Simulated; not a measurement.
# Ir3Gd3Pt3, a composed functional: a self-consistent calculation at fixed positions

Program: an electronic-structure code (development build), plane waves with its own PAW datasets. The cell is a known structure type with other elements put in, at an estimated volume. It was generated, and needn't be a real material.

## Input

Lengths are in Å, energies in eV and positions fractional. Keys for the starting density, mixing and convergence are left out.

```yaml
crystal:
  lattice:
    - [7.426687, 0.0, 0.0]
    - [-3.713343, 6.431702, 0.0]
    - [0.0, 0.0, 4.116075]
  atoms:
    - { symbol: Ir, position: [0.7553, 0.0, 0.5] }
    - { symbol: Ir, position: [0.2447, 0.2447, 0.5] }
    - { symbol: Ir, position: [0.0, 0.7553, 0.5] }
    - { symbol: Gd, position: [0.41136, 0.0, 0.0] }
    - { symbol: Gd, position: [0.58864, 0.58864, 0.0] }
    - { symbol: Gd, position: [0.0, 0.41136, 0.0] }
    - { symbol: Pt, position: [0.0, 0.0, 0.0] }
    - { symbol: Pt, position: [0.3333, 0.6667, 0.5] }
    - { symbol: Pt, position: [0.6667, 0.3333, 0.5] }
kpoints:
  mp_grid: { grid: [3, 3, 5], shift: [0.0, 0.0, 0.5] }
magnetization:
  spin_polarized: false
scf:
  occupations: { method: fermi_dirac }
  lower_state_search: "off"
hamiltonian:
  pseudopotentials: { kind: paw }
  xc: { exchange: { rpw86: 0.45, slater: 0.55 }, correlation: pbe }
basis:
  ecutwfc: 420
```

## Result

- Free energy: -99982.9961 eV per cell, -11109.2218 eV per atom (its zero depends on the PAW datasets)
- Energy extrapolated to zero smearing: -99981.6681 eV per cell
- Valence electrons: 159
- k-points at the start of the run: 12
- Spin: not polarised

Electrons near each atom are the smooth valence density's integral over a sphere (radii in Å: Ir 1.40, Gd 1.40, Pt 1.40). The spheres may overlap, only waves up to 11 Å⁻¹ are summed, and the values aren't ionic charges.

| Atom | Electrons |
|---|---|
| Ir 1 | 15.66 |
| Ir 2 | 15.66 |
| Ir 3 | 15.66 |
| Gd 4 | 15.78 |
| Gd 5 | 15.78 |
| Gd 6 | 15.78 |
| Pt 7 | 16.95 |
| Pt 8 | 16.90 |
| Pt 9 | 16.90 |

Long-wave Fourier components of the smooth valence density, as its integral over the cell times exp(-iG·r), in electrons:

| h k l | d, Å | Re | Im |
|---|---|---|---|
| 0 1 0 | 6.432 | 5.11 | 0.00 |
| 1 0 0 | 6.432 | 5.11 | 0.00 |
| 1 -1 0 | 6.432 | 5.10 | 0.00 |
| 0 0 1 | 4.116 | -12.4 | 0.00 |
| 1 1 0 | 3.713 | 11.8 | -1.17 |
| 1 -2 0 | 3.713 | 11.8 | -1.17 |
| 2 -1 0 | 3.713 | 11.8 | 1.17 |
| 0 1 1 | 3.467 | 4.30 | 0.00 |
| 0 1 -1 | 3.467 | 4.30 | 0.00 |
| 1 0 1 | 3.467 | 4.30 | 0.00 |
| 1 0 -1 | 3.467 | 4.30 | 0.00 |
| 1 -1 1 | 3.467 | 4.31 | 0.00 |
| 1 -1 -1 | 3.467 | 4.31 | 0.00 |
| 0 2 0 | 3.216 | 10.3 | 0.00 |

This state isn't known to be the ground state.
